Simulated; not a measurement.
# TaSe2Pb, PBE: a self-consistent calculation at fixed positions

Program: an electronic-structure code (development build), plane waves with its own PAW datasets. The cell matches entry 1537921 of the Crystallography Open Database, at 1.002 times its volume per atom.

## Input

Lengths are in Å, energies in eV and positions fractional. Keys for the starting density, mixing and convergence are left out.

```yaml
crystal:
  lattice:
    - [3.442351, 0.0, 0.0]
    - [-1.721176, 2.981166, 0.0]
    - [0.0, 0.0, 9.356391]
  atoms:
    - { symbol: Ta, position: [0.3333, 0.6667, 0.5] }
    - { symbol: Se, position: [0.0, 0.0, 0.31] }
    - { symbol: Se, position: [0.0, 0.0, 0.69] }
    - { symbol: Pb, position: [0.0, 0.0, 0.0] }
kpoints:
  mp_grid: { grid: [6, 6, 2], shift: [0.0, 0.0, 0.0] }
magnetization:
  spin_polarized: false
scf:
  occupations: { method: fermi_dirac, width: 0.0123 }
  lower_state_search: "off"
hamiltonian:
  pseudopotentials: { kind: paw }
  xc: pbe
basis:
  ecutwfc: 420
```

## Result

- Free energy: -32779.2738 eV per cell, -8194.8185 eV per atom (its zero depends on the PAW datasets)
- Energy extrapolated to zero smearing: -32779.2718 eV per cell
- Valence electrons: 59
- k-points at the start of the run: 26
- Spin: not polarised

Electrons near each atom are the smooth valence density's integral over a sphere (radii in Å: Ta 1.40, Se 1.40, Pb 1.40). The spheres may overlap, only waves up to 11 Å⁻¹ are summed, and the values aren't ionic charges.

| Atom | Electrons |
|---|---|
| Ta 1 | 11.13 |
| Se 2 | 15.13 |
| Se 3 | 15.13 |
| Pb 4 | 11.98 |

Long-wave Fourier components of the smooth valence density, as its integral over the cell times exp(-iG·r), in electrons:

| h k l | d, Å | Re | Im |
|---|---|---|---|
| 0 0 1 | 9.356 | -10.3 | 0.00 |
| 0 0 2 | 4.678 | 0.39 | 0.00 |
| 0 0 3 | 3.119 | 21.3 | 0.00 |
| 0 1 0 | 2.981 | 25.8 | 5.59 |
| 1 0 0 | 2.981 | 25.8 | -5.59 |
| 1 -1 0 | 2.981 | 25.8 | 5.59 |
| 0 1 1 | 2.841 | 2.33 | -5.25 |
| 0 1 -1 | 2.841 | 2.33 | -5.25 |
| 1 0 1 | 2.841 | 2.33 | 5.25 |
| 1 0 -1 | 2.841 | 2.33 | 5.25 |
| 1 -1 1 | 2.841 | 2.33 | -5.25 |
| 1 -1 -1 | 2.841 | 2.33 | -5.25 |
| 0 1 2 | 2.514 | -10.5 | 4.40 |
| 0 1 -2 | 2.514 | -10.5 | 4.40 |

This state isn't known to be the ground state.
